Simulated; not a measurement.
# Na4Te2, a composed functional: a self-consistent calculation at fixed positions

Program: an electronic-structure code (development build), plane waves with its own PAW datasets. The cell is strained, with displaced atoms. It was generated, and needn't be a real material.

## Input

Lengths are in Å, energies in eV and positions fractional. Keys for the starting density, mixing and convergence are left out.

```yaml
crystal:
  lattice:
    - [-3.55358, -0.194347, 3.567785]
    - [3.724935, 0.10217, 3.73914]
    - [0.296517, 7.45013, -0.092177]
  atoms:
    - { symbol: Na, position: [0.890901, 0.522662, 0.264894] }
    - { symbol: Na, position: [0.486664, 0.019995, 0.746227] }
    - { symbol: Na, position: [0.015989, 0.479351, 0.774364] }
    - { symbol: Na, position: [0.538617, 0.905833, 0.258029] }
    - { symbol: Te, position: [0.012224, 0.961928, 0.010534] }
    - { symbol: Te, position: [0.47573, 0.478323, 0.446012] }
kpoints:
  mp_grid: { grid: [4, 4, 3], shift: [0.5, 0.0, 0.5] }
magnetization:
  spin_polarized: false
scf:
  occupations: { method: fermi_dirac }
  lower_state_search: "off"
hamiltonian:
  pseudopotentials: { kind: paw }
  xc: { exchange: r2scan, correlation: pbesol }
basis:
  ecutwfc: 500
```

## Result

- Free energy: -19976.4660 eV per cell, -3329.4110 eV per atom (its zero depends on the PAW datasets)
- Energy extrapolated to zero smearing: -19976.4660 eV per cell
- Valence electrons: 68
- k-points at the start of the run: 24
- Spin: not polarised

Electrons near each atom are the smooth valence density's integral over a sphere (radii in Å: Na 1.40, Te 1.40). The spheres may overlap, only waves up to 11 Å⁻¹ are summed, and the values aren't ionic charges.

| Atom | Electrons |
|---|---|
| Na 1 | 8.39 |
| Na 2 | 8.18 |
| Na 3 | 8.17 |
| Na 4 | 8.35 |
| Te 5 | 14.19 |
| Te 6 | 14.25 |

Long-wave Fourier components of the smooth valence density, as its integral over the cell times exp(-iG·r), in electrons:

| h k l | d, Å | Re | Im |
|---|---|---|---|
| 0 0 1 | 7.430 | 0.68 | -5.96 |
| 0 1 0 | 5.275 | -1.52 | 4.86 |
| 1 0 0 | 5.025 | -1.43 | 2.35 |
| 0 1 1 | 4.383 | 29.4 | 8.66 |
| 1 0 -1 | 4.316 | 17.7 | -4.48 |
| 0 1 -1 | 4.224 | 15.5 | -0.50 |
| 1 0 1 | 4.024 | 30.9 | 4.65 |
| 0 0 2 | 3.715 | -8.32 | 9.44 |
| 1 1 0 | 3.649 | -5.56 | -1.12 |
| 1 -1 0 | 3.627 | -2.03 | -3.06 |
| 1 -1 -1 | 3.369 | 0.07 | 5.39 |
| 1 1 -1 | 3.312 | 5.71 | 4.67 |
| 1 1 1 | 3.240 | -4.15 | -5.81 |
| 1 -1 1 | 3.160 | -0.39 | -10.6 |

This state isn't known to be the ground state.
